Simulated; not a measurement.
# Be2B, a composed functional: a self-consistent calculation at fixed positions

Program: an electronic-structure code (development build), plane waves with its own PAW datasets. The cell matches entry 9009052 of the Crystallography Open Database, at 0.975 times its volume per atom.

## Input

Lengths are in Å, energies in eV and positions fractional. Keys for the starting density, mixing and convergence are left out.

```yaml
crystal:
  lattice:
    - [0.0, 2.315094, 2.315094]
    - [2.315094, 0.0, 2.315094]
    - [2.315094, 2.315094, 0.0]
  atoms:
    - { symbol: Be, position: [0.25, 0.25, 0.25] }
    - { symbol: Be, position: [0.75, 0.75, 0.75] }
    - { symbol: B, position: [0.0, 0.0, 0.0] }
kpoints:
  mp_grid: { grid: [4, 4, 4], shift: [0, 0, 0] }
magnetization:
  spin_polarized: false
scf:
  occupations: { method: gaussian, width: 0.0319 }
hamiltonian:
  pseudopotentials: { kind: paw }
  xc:
    exchange: hjs_pbesol
    correlation: pbesol
    exx: { coeff: 0.228, omega: 0.196 }
basis:
  ecutwfc: 420
```

## Result

The hybrid ran on the mesh above. Its free energy and density were then corrected to a 7×7×7 mesh, by adding the change that a PBEsol run showed between the two meshes.

- Free energy: -335.5519 eV per cell, -111.8506 eV per atom (its zero depends on the PAW datasets)
- Valence electrons: 7
- k-points at the start of the run: 8
- Spin: not polarised

Electrons near each atom are the smooth valence density's integral over a sphere (radii in Å: Be 1.31, B 1.15). The spheres may overlap, only waves up to 11 Å⁻¹ are summed, and the values aren't ionic charges.

| Atom | Electrons |
|---|---|
| Be 1 | 2.48 |
| Be 2 | 2.48 |
| B 3 | 3.04 |

Long-wave Fourier components of the smooth valence density, as its integral over the cell times exp(-iG·r), in electrons:

| h k l | d, Å | Re | Im |
|---|---|---|---|
| 0 0 1 | 2.673 | 1.16 | 0.00 |
| 0 1 0 | 2.673 | 1.16 | 0.00 |
| 1 0 0 | 2.673 | 1.16 | 0.00 |
| 1 1 1 | 2.673 | 1.16 | 0.00 |
| 0 1 1 | 2.315 | 0.38 | 0.00 |
| 1 0 1 | 2.315 | 0.38 | 0.00 |
| 1 1 0 | 2.315 | 0.38 | 0.00 |
| 1 1 -1 | 1.396 | -0.05 | 0.00 |
| 1 2 0 | 1.396 | -0.05 | 0.00 |
| 2 1 0 | 1.396 | -0.05 | 0.00 |
| 2 2 1 | 1.396 | -0.05 | 0.00 |
| 0 1 2 | 1.396 | -0.05 | 0.00 |
| 0 2 1 | 1.396 | -0.05 | 0.00 |
| 1 0 2 | 1.396 | -0.05 | 0.00 |

This state isn't known to be the ground state.
